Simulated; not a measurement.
# B6Si, a composed functional: a self-consistent calculation at fixed positions

Program: an electronic-structure code (development build), plane waves with its own PAW datasets. The cell is a slab in vacuum. It was generated, and needn't be a real material.

## Input

Lengths are in Å, energies in eV and positions fractional. Keys for the starting density, mixing and convergence are left out.

```yaml
crystal:
  lattice:
    - [4.075754, 0.0, 0.0]
    - [0.014834, -4.075204, 0.0]
    - [0.0, 0.0, 11.773634]
  atoms:
    - { symbol: B, position: [0.501281, 0.226524, 0.052312] }
    - { symbol: B, position: [0.219692, 0.470841, 0.043475] }
    - { symbol: B, position: [0.517158, 0.78852, 0.052339] }
    - { symbol: B, position: [0.784377, 0.492538, 0.044424] }
    - { symbol: B, position: [0.471251, 0.522208, 0.287543] }
    - { symbol: B, position: [0.513056, 0.534387, 0.155734] }
    - { symbol: Si, position: [0.996611, 0.977355, 0.217577] }
kpoints:
  mp_grid: { grid: [5, 5, 1], shift: [0.5, 0.5, 0.0] }
magnetization:
  spin_polarized: false
scf:
  occupations: { method: fermi_dirac, width: 0.1241 }
  lower_state_search: "off"
hamiltonian:
  pseudopotentials: { kind: paw }
  xc: { exchange: { b88: 0.53, rpbe: 0.47 }, correlation: pbesol }
basis:
  ecutwfc: 420
```

## Result

- Free energy: -1574.7468 eV per cell, -224.9638 eV per atom (its zero depends on the PAW datasets)
- Energy extrapolated to zero smearing: -1574.6320 eV per cell
- Valence electrons: 22
- k-points at the start of the run: 13
- Spin: not polarised

Electrons near each atom are the smooth valence density's integral over a sphere (radii in Å: B 1.15, Si 1.40). The spheres may overlap, only waves up to 11 Å⁻¹ are summed, and the values aren't ionic charges.

| Atom | Electrons |
|---|---|
| B 1 | 3.59 |
| B 2 | 3.31 |
| B 3 | 3.38 |
| B 4 | 3.44 |
| B 5 | 2.49 |
| B 6 | 3.76 |
| Si 7 | 2.53 |

Long-wave Fourier components of the smooth valence density, as its integral over the cell times exp(-iG·r), in electrons:

| h k l | d, Å | Re | Im |
|---|---|---|---|
| 0 0 1 | 11.774 | 12.5 | -12.0 |
| 0 0 2 | 5.887 | 2.57 | -7.81 |
| 1 0 0 | 4.076 | -5.25 | 0.05 |
| 0 1 0 | 4.075 | -5.20 | 0.41 |
| 0 0 3 | 3.925 | 2.95 | -3.70 |
| 1 0 1 | 3.852 | -3.25 | 3.16 |
| 1 0 -1 | 3.852 | -3.02 | -2.31 |
| 0 1 1 | 3.851 | -2.43 | 2.22 |
| 0 1 -1 | 3.851 | -3.79 | -2.82 |
| 1 0 2 | 3.351 | -0.73 | 2.40 |
| 1 0 -2 | 3.351 | -1.61 | -1.74 |
| 0 1 2 | 3.351 | -1.30 | 0.76 |
| 0 1 -2 | 3.351 | -1.40 | -2.55 |
| 0 0 4 | 2.943 | 2.35 | -4.46 |

This state isn't known to be the ground state.
